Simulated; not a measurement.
# Bi2O2Cl, r2SCAN: a self-consistent calculation at fixed positions

Program: an electronic-structure code (development build), plane waves with its own PAW datasets. The cell is a known structure type with other elements put in, at an estimated volume. It was generated, and needn't be a real material.

## Input

Lengths are in Å, energies in eV and positions fractional. Keys for the starting density, mixing and convergence are left out.

```yaml
crystal:
  lattice:
    - [0.0, 3.898024, 0.0]
    - [3.898024, 0.0, 0.0]
    - [1.949012, 1.949012, -6.480091]
  atoms:
    - { symbol: Bi, position: [0.15, 0.15, 0.7] }
    - { symbol: Bi, position: [0.85, 0.85, 0.3] }
    - { symbol: O, position: [0.75, 0.25, 0.5] }
    - { symbol: O, position: [0.25, 0.75, 0.5] }
    - { symbol: Cl, position: [0.5, 0.5, 0.0] }
kpoints:
  mp_grid: { grid: [5, 5, 3], shift: [0.5, 0.5, 0.0] }
magnetization:
  spin_polarized: false
scf:
  occupations: { method: fermi_dirac }
  lower_state_search: "off"
hamiltonian:
  pseudopotentials: { kind: paw }
  xc: r2scan
basis:
  ecutwfc: 500
```

## Result

- Free energy: -27042.8239 eV per cell, -5408.5648 eV per atom (its zero depends on the PAW datasets)
- Energy extrapolated to zero smearing: -27042.7810 eV per cell
- Valence electrons: 49
- k-points at the start of the run: 24
- Spin: not polarised

Electrons near each atom are the smooth valence density's integral over a sphere (radii in Å: Bi 1.40, O 0.95, Cl 1.28). The spheres may overlap, only waves up to 11 Å⁻¹ are summed, and the values aren't ionic charges.

| Atom | Electrons |
|---|---|
| Bi 1 | 12.61 |
| Bi 2 | 12.61 |
| O 3 | 5.65 |
| O 4 | 5.65 |
| Cl 5 | 6.18 |

Long-wave Fourier components of the smooth valence density, as its integral over the cell times exp(-iG·r), in electrons:

| h k l | d, Å | Re | Im |
|---|---|---|---|
| 0 0 1 | 6.480 | -13.0 | 0.00 |
| 0 1 0 | 3.733 | 6.67 | 0.00 |
| 0 1 1 | 3.733 | 6.67 | 0.00 |
| 1 0 0 | 3.733 | 6.67 | 0.00 |
| 1 0 1 | 3.733 | 6.67 | 0.00 |
| 0 0 2 | 3.240 | -0.34 | 0.00 |
| 0 1 2 | 2.894 | -17.7 | 0.00 |
| 0 1 -1 | 2.894 | -17.7 | 0.00 |
| 1 0 2 | 2.894 | -17.7 | 0.00 |
| 1 0 -1 | 2.894 | -17.7 | 0.00 |
| 1 1 1 | 2.756 | 8.90 | 0.00 |
| 1 -1 0 | 2.756 | 8.91 | 0.00 |
| 1 1 0 | 2.536 | 6.64 | 0.00 |
| 1 1 2 | 2.536 | 6.64 | 0.00 |

This state isn't known to be the ground state.
